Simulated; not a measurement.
# Ca2Sr2C2O6, BLYP: a self-consistent calculation at fixed positions

Program: an electronic-structure code (development build), plane waves with its own PAW datasets. The cell is a known structure type with other elements put in, at an estimated volume. It was generated, and needn't be a real material.

## Input

Lengths are in Å, energies in eV and positions fractional. Keys for the starting density, mixing and convergence are left out.

```yaml
crystal:
  lattice:
    - [5.186892, 0.0, 0.0]
    - [-2.593446, 4.491982, 0.0]
    - [0.0, 0.0, 12.545133]
  atoms:
    - { symbol: Ca, position: [0.3333, 0.6667, 0.305] }
    - { symbol: Ca, position: [0.6666, 0.3333, 0.805] }
    - { symbol: Sr, position: [0.3333, 0.6667, 0.0] }
    - { symbol: Sr, position: [0.6666, 0.3333, 0.5] }
    - { symbol: C, position: [0.0, 0.0, 0.422] }
    - { symbol: C, position: [0.0, 0.0, 0.922] }
    - { symbol: O, position: [0.137, 0.863, 0.425] }
    - { symbol: O, position: [0.274, 0.137, 0.925] }
    - { symbol: O, position: [0.137, 0.274, 0.425] }
    - { symbol: O, position: [0.863, 0.137, 0.925] }
    - { symbol: O, position: [0.726, 0.863, 0.425] }
    - { symbol: O, position: [0.863, 0.726, 0.925] }
kpoints:
  mp_grid: { grid: [4, 4, 2], shift: [0.0, 0.0, 0.5] }
magnetization:
  spin_polarized: false
scf:
  occupations: { method: fermi_dirac, width: 0.123 }
  lower_state_search: "off"
hamiltonian:
  pseudopotentials: { kind: paw }
  xc: blyp
basis:
  ecutwfc: 420
```

## Result

- Free energy: -14684.2271 eV per cell, -1223.6856 eV per atom (its zero depends on the PAW datasets)
- Energy extrapolated to zero smearing: -14684.1503 eV per cell
- Valence electrons: 84
- k-points at the start of the run: 10
- Spin: not polarised

Electrons near each atom are the smooth valence density's integral over a sphere (radii in Å: Ca 1.40, Sr 1.40, C 1.06, O 0.95). The spheres may overlap, only waves up to 11 Å⁻¹ are summed, and the values aren't ionic charges.

| Atom | Electrons |
|---|---|
| Ca 1 | 8.43 |
| Ca 2 | 8.43 |
| Sr 3 | 7.97 |
| Sr 4 | 7.97 |
| C 5 | 6.68 |
| C 6 | 6.68 |
| O 7 | 6.08 |
| O 8 | 6.08 |
| O 9 | 6.08 |
| O 10 | 6.08 |
| O 11 | 6.08 |
| O 12 | 6.08 |

Long-wave Fourier components of the smooth valence density, as its integral over the cell times exp(-iG·r), in electrons:

| h k l | d, Å | Re | Im |
|---|---|---|---|
| 0 0 2 | 6.273 | 26.4 | 43.3 |
| 0 1 0 | 4.492 | 3.91 | 0.00 |
| 1 0 0 | 4.492 | 3.90 | 0.00 |
| 1 -1 0 | 4.492 | 3.90 | 0.00 |
| 0 1 1 | 4.229 | 14.0 | 1.93 |
| 0 1 -1 | 4.229 | -14.0 | 1.93 |
| 1 0 1 | 4.229 | -14.0 | -1.93 |
| 1 0 -1 | 4.229 | 14.0 | -1.92 |
| 1 -1 1 | 4.229 | 14.0 | 1.93 |
| 1 -1 -1 | 4.229 | -14.0 | 1.92 |
| 0 1 2 | 3.652 | 8.76 | 9.22 |
| 0 1 -2 | 3.652 | 8.76 | -9.22 |
| 1 0 2 | 3.652 | 8.76 | 9.21 |
| 1 0 -2 | 3.652 | 8.76 | -9.21 |

This state isn't known to be the ground state.
